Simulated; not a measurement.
# Bi2ISn4Lu, HSE06: a self-consistent calculation at fixed positions

Program: an electronic-structure code (development build), plane waves with its own PAW datasets. The cell is a known structure type with other elements put in, at an estimated volume. It was generated, and needn't be a real material.

## Input

Lengths are in Å, energies in eV and positions fractional. Keys for the starting density, mixing and convergence are left out.

```yaml
crystal:
  lattice:
    - [4.363782, 0.0, 0.0]
    - [0.0, 4.363782, 0.0]
    - [0.0, 0.0, 10.758158]
  atoms:
    - { symbol: Bi, position: [0.5, 0.5, 0.7428] }
    - { symbol: Bi, position: [0.5, 0.5, 0.2572] }
    - { symbol: I, position: [0.0, 0.0, 0.5] }
    - { symbol: Sn, position: [0.5, 0.0, 0.86] }
    - { symbol: Sn, position: [0.0, 0.5, 0.86] }
    - { symbol: Sn, position: [0.5, 0.0, 0.14] }
    - { symbol: Sn, position: [0.0, 0.5, 0.14] }
    - { symbol: Lu, position: [0.0, 0.0, 0.0] }
kpoints:
  mp_grid: { grid: [3, 3, 1], shift: [0, 0, 0] }
magnetization:
  spin_polarized: false
scf:
  occupations: { method: fermi_dirac, width: 0.0498 }
hamiltonian:
  pseudopotentials: { kind: paw }
  xc: hse06
basis:
  ecutwfc: 420
```

## Result

The hybrid ran on the mesh above. Its free energy and density were then corrected to a 4×4×2 mesh, by adding the change that a PBE run showed between the two meshes.

- Free energy: -71149.5311 eV per cell, -8893.6914 eV per atom (its zero depends on the PAW datasets)
- Valence electrons: 128
- k-points at the start of the run: 3
- Spin: not polarised

Electrons near each atom are the smooth valence density's integral over a sphere (radii in Å: Bi 1.40, I 1.40, Sn 1.40, Lu 1.40). The spheres may overlap, only waves up to 11 Å⁻¹ are summed, and the values aren't ionic charges.

| Atom | Electrons |
|---|---|
| Bi 1 | 13.34 |
| Bi 2 | 13.34 |
| I 3 | 15.04 |
| Sn 4 | 12.89 |
| Sn 5 | 12.89 |
| Sn 6 | 12.89 |
| Sn 7 | 12.89 |
| Lu 8 | 23.85 |

Long-wave Fourier components of the smooth valence density, as its integral over the cell times exp(-iG·r), in electrons:

| h k l | d, Å | Re | Im |
|---|---|---|---|
| 0 0 1 | 10.758 | 40.3 | 0.00 |
| 0 0 2 | 5.379 | 3.97 | 0.00 |
| 0 1 0 | 4.364 | 12.3 | 0.00 |
| 1 0 0 | 4.364 | 12.3 | 0.00 |
| 0 1 1 | 4.044 | 8.40 | 0.00 |
| 0 1 -1 | 4.044 | 8.40 | 0.00 |
| 1 0 1 | 4.044 | 8.40 | 0.00 |
| 1 0 -1 | 4.044 | 8.40 | 0.00 |
| 0 0 3 | 3.586 | -23.1 | 0.00 |
| 0 1 2 | 3.389 | 47.4 | 0.00 |
| 0 1 -2 | 3.389 | 47.4 | 0.00 |
| 1 0 2 | 3.389 | 47.4 | 0.00 |
| 1 0 -2 | 3.389 | 47.4 | 0.00 |
| 1 1 0 | 3.086 | 10.7 | 0.00 |

This state isn't known to be the ground state.
